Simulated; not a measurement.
# Zr2F4V, r2SCAN: a self-consistent calculation at fixed positions

Program: an electronic-structure code (development build), plane waves with its own PAW datasets. The cell is a known structure type with other elements put in, at an estimated volume. It was generated, and needn't be a real material.

## Input

Lengths are in Å, energies in eV and positions fractional. Keys for the starting density, mixing and convergence are left out.

```yaml
crystal:
  lattice:
    - [0.0, 3.56011438, 0.0]
    - [3.56011438, 0.0, 0.0]
    - [1.78005769, 1.78005769, -5.75031358]
  atoms:
    - { symbol: Zr, position: [0.3538, 0.3538, 0.2924] }
    - { symbol: Zr, position: [0.6462, 0.6462, 0.7076] }
    - { symbol: F, position: [0.0, 0.5, 0.0] }
    - { symbol: F, position: [0.5, 0.0, 0.0] }
    - { symbol: V, position: [0.0, 0.0, 0.0] }
    - { symbol: F, position: [0.1546, 0.1546, 0.6908] }
    - { symbol: F, position: [0.8454, 0.8454, 0.3092] }
kpoints:
  mp_grid: { grid: [5, 5, 3], shift: [0.5, 0.5, 0.0] }
magnetization:
  spin_polarized: false
scf:
  occupations: { method: gaussian, width: 0.1774 }
  lower_state_search: "off"
hamiltonian:
  pseudopotentials: { kind: paw }
  xc: r2scan
basis:
  ecutwfc: 500
```

## Result

- Free energy: -14540.3736 eV per cell, -2077.1962 eV per atom (its zero depends on the PAW datasets)
- Energy extrapolated to zero smearing: -14540.3281 eV per cell
- Valence electrons: 65
- k-points at the start of the run: 24
- Spin: not polarised

Electrons near each atom are the smooth valence density's integral over a sphere (radii in Å: Zr 1.40, F 0.96, V 1.40). The spheres may overlap, only waves up to 11 Å⁻¹ are summed, and the values aren't ionic charges.

| Atom | Electrons |
|---|---|
| Zr 1 | 10.15 |
| Zr 2 | 10.15 |
| F 3 | 7.00 |
| F 4 | 7.00 |
| V 5 | 15.71 |
| F 6 | 6.89 |
| F 7 | 6.89 |

Long-wave Fourier components of the smooth valence density, as its integral over the cell times exp(-iG·r), in electrons:

| h k l | d, Å | Re | Im |
|---|---|---|---|
| 0 0 1 | 5.750 | 14.3 | 0.00 |
| 0 1 0 | 3.401 | 7.37 | 0.00 |
| 0 1 1 | 3.401 | 7.37 | 0.00 |
| 1 0 0 | 3.401 | 7.37 | 0.00 |
| 1 0 1 | 3.401 | 7.37 | 0.00 |
| 0 0 2 | 2.875 | 1.51 | 0.00 |
| 0 1 2 | 2.609 | 7.20 | 0.00 |
| 0 1 -1 | 2.609 | 7.19 | 0.00 |
| 1 0 2 | 2.609 | 7.20 | 0.00 |
| 1 0 -1 | 2.609 | 7.19 | 0.00 |
| 1 -1 0 | 2.517 | 16.8 | 0.00 |
| 1 1 1 | 2.517 | 16.8 | 0.00 |
| 1 1 2 | 2.306 | -7.50 | 0.00 |
| 1 -1 1 | 2.306 | -7.50 | 0.00 |

This state isn't known to be the ground state.
